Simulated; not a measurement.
# Al2In4Te8, r2SCAN: a self-consistent calculation at fixed positions

Program: an electronic-structure code (development build), plane waves with its own PAW datasets. The cell is a known structure type with other elements put in, then strained and with its atoms displaced. It was generated, and needn't be a real material.

## Input

Lengths are in Å, energies in eV and positions fractional. Keys for the starting density, mixing and convergence are left out.

```yaml
crystal:
  lattice:
    - [3.183661, 5.563765, 0.062053]
    - [3.442356, -5.722548, -0.147424]
    - [0.139793, -0.210537, -11.014098]
  atoms:
    - { symbol: Al, position: [0.989585, 0.995176, 0.749059] }
    - { symbol: Al, position: [0.012015, 0.998788, 0.25818] }
    - { symbol: In, position: [0.725675, 0.263487, 0.496842] }
    - { symbol: In, position: [0.271013, 0.732612, 0.496949] }
    - { symbol: In, position: [0.254982, 0.72552, 0.000665] }
    - { symbol: In, position: [0.73009, 0.274467, 0.999007] }
    - { symbol: Te, position: [0.290387, 0.149885, 0.999986] }
    - { symbol: Te, position: [0.713831, 0.840735, 0.003692] }
    - { symbol: Te, position: [0.168711, 0.306943, 0.506221] }
    - { symbol: Te, position: [0.839551, 0.70621, 0.498526] }
    - { symbol: Te, position: [0.494381, 0.997775, 0.681448] }
    - { symbol: Te, position: [0.998284, 0.494461, 0.818204] }
    - { symbol: Te, position: [0.488492, 0.999751, 0.315281] }
    - { symbol: Te, position: [0.009191, 0.501571, 0.18131] }
kpoints:
  mp_grid: { grid: [3, 3, 2], shift: [0.5, 0.0, 0.5] }
magnetization:
  spin_polarized: false
scf:
  occupations: { method: fermi_dirac }
  lower_state_search: "off"
hamiltonian:
  pseudopotentials: { kind: paw }
  xc: r2scan
basis:
  ecutwfc: 500
```

## Result

- Free energy: -79486.2015 eV per cell, -5677.5858 eV per atom (its zero depends on the PAW datasets)
- Energy extrapolated to zero smearing: -79486.1273 eV per cell
- Valence electrons: 186
- k-points at the start of the run: 9
- Spin: not polarised

Electrons near each atom are the smooth valence density's integral over a sphere (radii in Å: Al 1.40, In 1.40, Te 1.40). The spheres may overlap, only waves up to 11 Å⁻¹ are summed, and the values aren't ionic charges.

| Atom | Electrons |
|---|---|
| Al 1 | 1.53 |
| Al 2 | 1.53 |
| In 3 | 11.70 |
| In 4 | 11.78 |
| In 5 | 11.78 |
| In 6 | 11.76 |
| Te 7 | 14.27 |
| Te 8 | 14.19 |
| Te 9 | 14.24 |
| Te 10 | 14.22 |
| Te 11 | 14.25 |
| Te 12 | 14.29 |
| Te 13 | 14.28 |
| Te 14 | 14.30 |

Long-wave Fourier components of the smooth valence density, as its integral over the cell times exp(-iG·r), in electrons:

| h k l | d, Å | Re | Im |
|---|---|---|---|
| 0 0 1 | 11.006 | 0.17 | -0.45 |
| 0 1 0 | 5.826 | 5.04 | 0.71 |
| 1 -1 0 | 5.636 | -56.5 | -1.78 |
| 1 0 0 | 5.596 | 6.12 | -2.49 |
| 0 0 2 | 5.503 | 57.4 | -0.81 |
| 0 1 1 | 5.237 | 1.29 | -0.49 |
| 1 -1 -1 | 5.093 | 0.63 | -1.56 |
| 0 1 -1 | 5.065 | -1.30 | 0.27 |
| 1 0 1 | 4.993 | 2.48 | 1.11 |
| 1 0 -1 | 4.984 | 3.92 | 0.28 |
| 1 -1 1 | 4.943 | -0.81 | -0.62 |
| 0 1 2 | 4.084 | -1.04 | 0.43 |
| 1 -1 -2 | 4.012 | 21.1 | 0.03 |
| 1 0 2 | 3.928 | -0.34 | 0.93 |

This state isn't known to be the ground state.
